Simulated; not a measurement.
# F6ReO2, LDA +U: a self-consistent calculation at fixed positions

Program: an electronic-structure code (development build), plane waves with its own PAW datasets. The cell is a known structure type with other elements put in, at an estimated volume. It was generated, and needn't be a real material.

## Input

Lengths are in Å, energies in eV and positions fractional. Keys for the starting density, mixing and convergence are left out.

```yaml
crystal:
  lattice:
    - [2.49539336, 4.32214522, 0.0]
    - [-2.49539336, 4.32214522, 0.0]
    - [0.0, 0.0, 3.9143597]
  atoms:
    - { symbol: F, position: [0.1617, 0.6766, 0.7724] }
    - { symbol: F, position: [0.1617, 0.1617, 0.7724] }
    - { symbol: F, position: [0.6766, 0.1617, 0.7724] }
    - { symbol: F, position: [0.8383, 0.3234, 0.2276] }
    - { symbol: F, position: [0.3234, 0.8383, 0.2276] }
    - { symbol: F, position: [0.8383, 0.8383, 0.2276] }
    - { symbol: Re, position: [0.0, 0.0, 0.0], spin: 2.76 }
    - { symbol: O, position: [0.3333, 0.3334, 0.3007] }
    - { symbol: O, position: [0.6667, 0.6666, 0.6993] }
kpoints:
  mp_grid: { grid: [4, 4, 5], shift: [0.0, 0.0, 0.0] }
magnetization:
  spin_polarized: true
scf:
  occupations: { method: tetrahedron }
  lower_state_search: "off"
hamiltonian:
  pseudopotentials: { kind: paw }
  xc: lda
  hubbard:
    projectors: all-electron-ortho-atomic
    sites:
      - { species: Re, l: d, u_eff: 1.97 }
      - { species: O, l: p, u_eff: 0.0 }
    v: [{ species: [Re, O], l: [d, p], v: 1.47, r_cut: 3.735 }]
basis:
  ecutwfc: 420
```

## Result

- Free energy: -16459.3474 eV per cell, -1828.8164 eV per atom (its zero depends on the PAW datasets)
- Valence electrons: 69
- Spin: collinear
- Total spin moment of the cell: about -3.0 μB

Electrons near each atom are the smooth valence density's integral over a sphere (radii in Å: F 0.96, Re 1.40, O 0.95). The spheres may overlap, only waves up to 11 Å⁻¹ are summed, and the values aren't ionic charges. The spin moments are the program's own, from other spheres that don't overlap.

| Atom | Electrons | Spin moment, μB |
|---|---|---|
| F 1 | 6.92 | -0.02 |
| F 2 | 6.92 | -0.02 |
| F 3 | 6.92 | -0.02 |
| F 4 | 6.92 | -0.02 |
| F 5 | 6.92 | -0.02 |
| F 6 | 6.92 | -0.02 |
| Re 7 | 19.03 | 0.15 |
| O 8 | 5.16 | -1.52 |
| O 9 | 5.16 | -1.52 |

Long-wave Fourier components of the smooth valence density, as its integral over the cell times exp(-iG·r), in electrons:

| h k l | d, Å | Re | Im |
|---|---|---|---|
| 0 1 0 | 4.322 | 12.9 | 0.00 |
| 1 0 0 | 4.322 | 12.9 | 0.00 |
| 1 1 0 | 4.322 | 12.9 | 0.00 |
| 0 0 1 | 3.914 | 11.8 | 0.00 |
| 0 1 1 | 2.901 | 11.4 | 0.00 |
| 0 1 -1 | 2.901 | 8.46 | 0.00 |
| 1 0 1 | 2.901 | 11.4 | 0.00 |
| 1 0 -1 | 2.901 | 8.46 | 0.00 |
| 1 1 1 | 2.901 | 8.46 | 0.00 |
| 1 1 -1 | 2.901 | 11.4 | 0.00 |
| 1 -1 0 | 2.495 | 4.23 | 0.00 |
| 1 2 0 | 2.495 | 4.23 | 0.00 |
| 2 1 0 | 2.495 | 4.23 | 0.00 |
| 0 2 0 | 2.161 | -10.6 | 0.00 |

This state isn't known to be the ground state.
